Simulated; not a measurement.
# Cu2P2Ga2, r2SCAN: a self-consistent calculation at fixed positions

Program: an electronic-structure code (development build), plane waves with its own PAW datasets. The cell is a known structure type with other elements put in, at an estimated volume. It was generated, and needn't be a real material.

## Input

Lengths are in Å, energies in eV and positions fractional. Keys for the starting density, mixing and convergence are left out.

```yaml
crystal:
  lattice:
    - [3.925819, 0.0, 0.0]
    - [0.0, 3.925819, 0.0]
    - [0.0, 0.0, 6.182595]
  atoms:
    - { symbol: Cu, position: [0.0, 0.0, 0.0], spin: 1.0 }
    - { symbol: Cu, position: [0.5, 0.5, 0.0], spin: 1.0 }
    - { symbol: P, position: [0.5, 0.0, 0.665] }
    - { symbol: P, position: [0.0, 0.5, 0.335] }
    - { symbol: Ga, position: [0.5, 0.0, 0.25] }
    - { symbol: Ga, position: [0.0, 0.5, 0.75] }
kpoints:
  mp_grid: { grid: [5, 5, 3], shift: [0.0, 0.0, 0.5] }
magnetization:
  spin_polarized: true
scf:
  occupations: { method: fermi_dirac, width: 0.0848 }
hamiltonian:
  pseudopotentials: { kind: paw }
  xc: r2scan
total_charge: -1
basis:
  ecutwfc: 500
```

## Result

- Free energy: -22348.4808 eV per cell, -3724.7468 eV per atom (its zero depends on the PAW datasets)
- Energy extrapolated to zero smearing: -22348.4546 eV per cell
- Valence electrons: 75
- k-points at the start of the run: 12
- Spin: collinear, with every site's spin moment under 0.01 μB

Electrons near each atom are the smooth valence density's integral over a sphere (radii in Å: Cu 1.40, P 1.39, Ga 1.40). The spheres may overlap, only waves up to 11 Å⁻¹ are summed, and the values aren't ionic charges.

| Atom | Electrons |
|---|---|
| Cu 1 | 18.72 |
| Cu 2 | 18.72 |
| P 3 | 4.38 |
| P 4 | 4.38 |
| Ga 5 | 12.25 |
| Ga 6 | 12.25 |

Long-wave Fourier components of the smooth valence density, as its integral over the cell times exp(-iG·r), in electrons:

| h k l | d, Å | Re | Im |
|---|---|---|---|
| 0 0 1 | 6.183 | 31.4 | 0.00 |
| 0 1 1 | 3.314 | 0.00 | -15.4 |
| 0 1 -1 | 3.314 | 0.00 | 15.4 |
| 1 0 1 | 3.314 | 0.00 | 15.4 |
| 1 0 -1 | 3.314 | 0.00 | -15.4 |
| 0 0 2 | 3.091 | 9.30 | 0.00 |
| 1 1 0 | 2.776 | 7.82 | 0.00 |
| 1 -1 0 | 2.776 | 7.82 | 0.00 |
| 1 1 1 | 2.532 | 27.8 | 0.00 |
| 1 1 -1 | 2.532 | 27.8 | 0.00 |
| 1 -1 1 | 2.532 | 27.8 | 0.00 |
| 1 -1 -1 | 2.532 | 27.8 | 0.00 |
| 0 1 2 | 2.429 | 0.00 | -1.73 |
| 0 1 -2 | 2.429 | 0.00 | 1.73 |

This state isn't known to be the ground state.
